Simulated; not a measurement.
# Hg2S2O6, a composed functional: a self-consistent calculation at fixed positions

Program: an electronic-structure code (development build), plane waves with its own PAW datasets. The cell is a known structure type with other elements put in, then strained and with its atoms displaced. It was generated, and needn't be a real material.

## Input

Lengths are in Å, energies in eV and positions fractional. Keys for the starting density, mixing and convergence are left out.

```yaml
crystal:
  lattice:
    - [4.435326, 0.092923, -0.029503]
    - [0.110002, 5.175064, -0.095526]
    - [-1.803799, -0.147097, 6.312258]
  atoms:
    - { symbol: Hg, position: [0.648511, 0.250299, 0.275068] }
    - { symbol: Hg, position: [0.358384, 0.748503, 0.726582] }
    - { symbol: S, position: [0.088187, 0.753494, 0.17629] }
    - { symbol: S, position: [0.914393, 0.251068, 0.814128] }
    - { symbol: O, position: [0.733746, 0.758949, 0.136378] }
    - { symbol: O, position: [0.256313, 0.254446, 0.868438] }
    - { symbol: O, position: [0.196189, 0.529933, 0.332545] }
    - { symbol: O, position: [0.794303, 0.02544, 0.670012] }
    - { symbol: O, position: [0.794178, 0.477179, 0.666164] }
    - { symbol: O, position: [0.20432, 0.979108, 0.327553] }
kpoints:
  mp_grid: { grid: [4, 4, 3], shift: [0.0, 0.0, 0.0] }
magnetization:
  spin_polarized: false
scf:
  occupations: { method: fermi_dirac }
  lower_state_search: "off"
hamiltonian:
  pseudopotentials: { kind: paw }
  xc: { exchange: { b88: 0.59, slater: 0.41 }, correlation: pbesol }
basis:
  ecutwfc: 420
```

## Result

- Free energy: -32524.4009 eV per cell, -3252.4401 eV per atom (its zero depends on the PAW datasets)
- Energy extrapolated to zero smearing: -32524.3871 eV per cell
- Valence electrons: 88
- k-points at the start of the run: 26
- Spin: not polarised

Electrons near each atom are the smooth valence density's integral over a sphere (radii in Å: Hg 1.40, S 1.32, O 0.95). The spheres may overlap, only waves up to 11 Å⁻¹ are summed, and the values aren't ionic charges.

| Atom | Electrons |
|---|---|
| Hg 1 | 18.19 |
| Hg 2 | 18.19 |
| S 3 | 8.20 |
| S 4 | 8.67 |
| O 5 | 5.80 |
| O 6 | 5.89 |
| O 7 | 5.76 |
| O 8 | 5.85 |
| O 9 | 5.78 |
| O 10 | 5.82 |

Long-wave Fourier components of the smooth valence density, as its integral over the cell times exp(-iG·r), in electrons:

| h k l | d, Å | Re | Im |
|---|---|---|---|
| 0 0 1 | 6.297 | -4.81 | -0.05 |
| 0 1 0 | 5.169 | 0.05 | 0.07 |
| 1 0 0 | 4.255 | -7.39 | 0.46 |
| 1 0 -1 | 4.098 | -8.84 | -0.10 |
| 0 1 -1 | 4.067 | 13.5 | 0.78 |
| 0 1 1 | 3.928 | -12.7 | -0.41 |
| 1 1 0 | 3.336 | 17.5 | -0.39 |
| 1 1 -1 | 3.297 | -29.6 | 0.22 |
| 1 -1 0 | 3.237 | -17.3 | 0.99 |
| 0 0 2 | 3.148 | -38.3 | 0.03 |
| 1 0 1 | 3.141 | 10.6 | -0.92 |
| 1 -1 -1 | 3.132 | 29.2 | -0.09 |
| 1 0 -2 | 2.958 | -5.77 | -0.82 |
| 0 1 -2 | 2.732 | -16.4 | 0.20 |

This state isn't known to be the ground state.
